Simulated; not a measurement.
# Mg4Ti4O12, PBE +U: a self-consistent calculation at fixed positions

Program: an electronic-structure code (development build), plane waves with its own PAW datasets. The cell matches entry 9010587 of the Crystallography Open Database, at 1.047 times its volume per atom.

## Input

Lengths are in Å, energies in eV and positions fractional. Keys for the starting density, mixing and convergence are left out.

```yaml
crystal:
  lattice:
    - [2.56728528, 1.48221924, 4.70583844]
    - [-2.56728528, 1.48221924, 4.70583844]
    - [0.0, -5.92889727, 9.41167687]
  atoms:
    - { symbol: Mg, position: [0.35986, 0.35986, 0.17993] }
    - { symbol: Mg, position: [0.35986, 0.35986, 0.67993] }
    - { symbol: Mg, position: [0.64014, 0.64014, 0.32007] }
    - { symbol: Mg, position: [0.64014, 0.64014, 0.82007] }
    - { symbol: Ti, position: [0.1459, 0.1459, 0.07295] }
    - { symbol: Ti, position: [0.1459, 0.1459, 0.57295] }
    - { symbol: Ti, position: [0.8541, 0.8541, 0.42705] }
    - { symbol: Ti, position: [0.8541, 0.8541, 0.92705] }
    - { symbol: O, position: [0.5649, 0.94801, 0.11217] }
    - { symbol: O, position: [0.5649, 0.94801, 0.61217] }
    - { symbol: O, position: [0.22434, 0.5649, 0.474005] }
    - { symbol: O, position: [0.22434, 0.5649, 0.974005] }
    - { symbol: O, position: [0.94801, 0.22434, 0.28245] }
    - { symbol: O, position: [0.94801, 0.22434, 0.78245] }
    - { symbol: O, position: [0.4351, 0.05199, 0.38783] }
    - { symbol: O, position: [0.4351, 0.05199, 0.88783] }
    - { symbol: O, position: [0.77566, 0.4351, 0.025995] }
    - { symbol: O, position: [0.77566, 0.4351, 0.525995] }
    - { symbol: O, position: [0.05199, 0.77566, 0.21755] }
    - { symbol: O, position: [0.05199, 0.77566, 0.71755] }
kpoints:
  mp_grid: { grid: [4, 4, 2], shift: [0.5, 0.5, 0.0] }
magnetization:
  spin_polarized: true
scf:
  occupations: { method: fermi_dirac }
hamiltonian:
  pseudopotentials: { kind: paw }
  xc: pbe
  hubbard:
    projectors: atomic
    sites: [{ species: Ti, l: d, u: 4.07, j: 0.63 }]
basis:
  ecutwfc: 420
```

## Result

- Free energy: -24516.9516 eV per cell, -1225.8476 eV per atom (its zero depends on the PAW datasets)
- Energy extrapolated to zero smearing: -24516.9516 eV per cell
- Valence electrons: 160
- k-points at the start of the run: 16
- Spin: collinear, with every site's spin moment under 0.01 μB

Electrons near each atom are the smooth valence density's integral over a sphere (radii in Å: Mg 1.40, Ti 1.40, O 0.95). The spheres may overlap, only waves up to 11 Å⁻¹ are summed, and the values aren't ionic charges.

| Atom | Electrons |
|---|---|
| Mg 1 | 9.43 |
| Mg 2 | 9.43 |
| Mg 3 | 9.43 |
| Mg 4 | 9.43 |
| Ti 5 | 11.83 |
| Ti 6 | 11.83 |
| Ti 7 | 11.83 |
| Ti 8 | 11.83 |
| O 9 | 5.76 |
| O 10 | 5.76 |
| O 11 | 5.76 |
| O 12 | 5.76 |
| O 13 | 5.76 |
| O 14 | 5.76 |
| O 15 | 5.76 |
| O 16 | 5.76 |
| O 17 | 5.76 |
| O 18 | 5.76 |
| O 19 | 5.76 |
| O 20 | 5.76 |

Long-wave Fourier components of the smooth valence density, as its integral over the cell times exp(-iG·r), in electrons:

| h k l | d, Å | Re | Im |
|---|---|---|---|
| 1 1 2 | 4.706 | -10.3 | 0.00 |
| 0 0 2 | 4.241 | 5.02 | 0.00 |
| 0 1 0 | 4.241 | 5.02 | 0.00 |
| 1 0 0 | 4.241 | 5.02 | 0.00 |
| 0 1 2 | 3.762 | -20.2 | 0.00 |
| 1 0 2 | 3.762 | -20.2 | 0.00 |
| 1 1 0 | 3.762 | -20.2 | 0.00 |
| 1 1 4 | 2.764 | -44.2 | 0.00 |
| 1 2 2 | 2.764 | -44.2 | 0.00 |
| 2 1 2 | 2.764 | -44.2 | 0.00 |
| 1 -1 0 | 2.567 | 28.0 | 0.00 |
| 0 1 -2 | 2.567 | 28.0 | 0.00 |
| 1 0 -2 | 2.567 | 28.0 | 0.00 |
| 1 2 4 | 2.384 | 2.61 | 0.00 |

This state isn't known to be the ground state.
